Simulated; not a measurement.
# Cd2V2O6, PBE: a self-consistent calculation at fixed positions

Program: an electronic-structure code (development build), plane waves with its own PAW datasets. The cell is a known structure type with other elements put in, at an estimated volume. It was generated, and needn't be a real material.

## Input

Lengths are in Å, energies in eV and positions fractional. Keys for the starting density, mixing and convergence are left out.

```yaml
crystal:
  lattice:
    - [5.47108, 0.0, 0.0]
    - [2.73554, -5.232118, 0.0]
    - [0.0, 0.0, -5.520124]
  atoms:
    - { symbol: Cd, position: [0.4267, 0.1466, 0.0] }
    - { symbol: Cd, position: [0.5733, 0.8534, 0.5] }
    - { symbol: V, position: [0.0686, 0.8628, 0.989] }
    - { symbol: V, position: [0.9314, 0.1372, 0.489] }
    - { symbol: O, position: [0.2333, 0.01, 0.736] }
    - { symbol: O, position: [0.7667, 0.99, 0.236] }
    - { symbol: O, position: [0.7567, 0.01, 0.736] }
    - { symbol: O, position: [0.2433, 0.99, 0.236] }
    - { symbol: O, position: [0.233, 0.534, 0.975] }
    - { symbol: O, position: [0.767, 0.466, 0.475] }
kpoints:
  mp_grid: { grid: [4, 4, 3], shift: [0.0, 0.5, 0.5] }
magnetization:
  spin_polarized: false
scf:
  occupations: { method: fermi_dirac, width: 0.0252 }
  lower_state_search: "off"
hamiltonian:
  pseudopotentials: { kind: paw }
  xc: pbe
basis:
  ecutwfc: 420
```

## Result

- Free energy: -25739.8124 eV per cell, -2573.9812 eV per atom (its zero depends on the PAW datasets)
- Energy extrapolated to zero smearing: -25739.8016 eV per cell
- Valence electrons: 102
- k-points at the start of the run: 12
- Spin: not polarised

Electrons near each atom are the smooth valence density's integral over a sphere (radii in Å: Cd 1.40, V 1.40, O 0.95). The spheres may overlap, only waves up to 11 Å⁻¹ are summed, and the values aren't ionic charges.

| Atom | Electrons |
|---|---|
| Cd 1 | 19.12 |
| Cd 2 | 19.12 |
| V 3 | 13.05 |
| V 4 | 13.05 |
| O 5 | 5.71 |
| O 6 | 5.71 |
| O 7 | 5.71 |
| O 8 | 5.71 |
| O 9 | 5.68 |
| O 10 | 5.68 |

Long-wave Fourier components of the smooth valence density, as its integral over the cell times exp(-iG·r), in electrons:

| h k l | d, Å | Re | Im |
|---|---|---|---|
| 0 1 0 | 5.232 | 46.0 | 0.00 |
| 1 0 0 | 4.848 | -8.24 | 0.00 |
| 1 1 0 | 4.848 | -8.24 | 0.00 |
| 0 1 1 | 3.797 | -0.04 | -7.76 |
| 0 1 -1 | 3.797 | 0.04 | -7.76 |
| 1 0 1 | 3.643 | 2.05 | -30.8 |
| 1 0 -1 | 3.643 | -2.05 | -30.8 |
| 1 1 1 | 3.643 | -2.05 | 30.8 |
| 1 1 -1 | 3.643 | 2.05 | 30.8 |
| 1 2 0 | 2.941 | -2.15 | 0.00 |
| 1 -1 0 | 2.941 | -2.15 | 0.00 |
| 0 0 2 | 2.760 | 31.9 | 1.71 |
| 2 1 0 | 2.736 | 32.0 | 0.00 |
| 0 2 0 | 2.616 | 14.8 | 0.00 |

This state isn't known to be the ground state.
